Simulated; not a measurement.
# Cl6Br2SbCd3, r2SCAN: a self-consistent calculation at fixed positions

Program: an electronic-structure code (development build), plane waves with its own PAW datasets. The cell is a known structure type with other elements put in, at an estimated volume. It was generated, and needn't be a real material.

## Input

Lengths are in Å, energies in eV and positions fractional. Keys for the starting density, mixing and convergence are left out.

```yaml
crystal:
  lattice:
    - [6.725744, 0.0, 0.0]
    - [1.049855, 6.7273, 0.0]
    - [0.89218, 0.121567, 7.25476]
  atoms:
    - { symbol: Cl, position: [0.71297, 0.69571, 0.44137] }
    - { symbol: Cl, position: [0.28703, 0.30429, 0.55863] }
    - { symbol: Cl, position: [0.84648, 0.2263, 0.49574] }
    - { symbol: Cl, position: [0.15352, 0.7737, 0.50426] }
    - { symbol: Br, position: [0.49223, 0.24783, 0.90691] }
    - { symbol: Br, position: [0.50777, 0.75217, 0.09309] }
    - { symbol: Sb, position: [0.0, 0.5, 0.5] }
    - { symbol: Cd, position: [0.66146, 0.23133, 0.16842] }
    - { symbol: Cd, position: [0.33854, 0.76867, 0.83158] }
    - { symbol: Cd, position: [0.0, 0.0, 0.0] }
    - { symbol: Cl, position: [0.09859, 0.47391, 0.19884] }
    - { symbol: Cl, position: [0.90141, 0.52609, 0.80116] }
kpoints:
  mp_grid: { grid: [3, 3, 3], shift: [0.5, 0.0, 0.0] }
magnetization:
  spin_polarized: false
scf:
  occupations: { method: fermi_dirac }
  lower_state_search: "off"
hamiltonian:
  pseudopotentials: { kind: paw }
  xc: r2scan
basis:
  ecutwfc: 500
```

## Result

- Free energy: -43395.8682 eV per cell, -3616.3224 eV per atom (its zero depends on the PAW datasets)
- Energy extrapolated to zero smearing: -43395.8120 eV per cell
- Valence electrons: 131
- k-points at the start of the run: 14
- Spin: not polarised

Electrons near each atom are the smooth valence density's integral over a sphere (radii in Å: Cl 1.28, Br 1.40, Sb 1.40, Cd 1.40). The spheres may overlap, only waves up to 11 Å⁻¹ are summed, and the values aren't ionic charges.

| Atom | Electrons |
|---|---|
| Cl 1 | 6.34 |
| Cl 2 | 6.34 |
| Cl 3 | 6.32 |
| Cl 4 | 6.32 |
| Br 5 | 6.20 |
| Br 6 | 6.20 |
| Sb 7 | 13.81 |
| Cd 8 | 18.70 |
| Cd 9 | 18.70 |
| Cd 10 | 18.67 |
| Cl 11 | 6.35 |
| Cl 12 | 6.35 |

Long-wave Fourier components of the smooth valence density, as its integral over the cell times exp(-iG·r), in electrons:

| h k l | d, Å | Re | Im |
|---|---|---|---|
| 0 0 1 | 7.255 | 13.3 | 0.00 |
| 0 1 0 | 6.726 | -4.66 | 0.00 |
| 1 0 0 | 6.599 | 14.3 | 0.00 |
| 1 0 1 | 5.197 | 9.98 | 0.00 |
| 1 1 0 | 5.112 | 22.0 | 0.00 |
| 0 1 1 | 4.974 | 7.48 | 0.00 |
| 0 1 -1 | 4.892 | 50.8 | 0.00 |
| 1 0 -1 | 4.618 | -35.3 | 0.00 |
| 1 1 1 | 4.401 | 49.9 | 0.00 |
| 1 -1 0 | 4.391 | -28.2 | 0.00 |
| 1 1 -1 | 3.988 | 19.8 | 0.00 |
| 1 -1 1 | 3.874 | 7.71 | 0.00 |
| 1 -1 -1 | 3.648 | 9.02 | 0.00 |
| 0 0 2 | 3.627 | 20.7 | 0.00 |

This state isn't known to be the ground state.
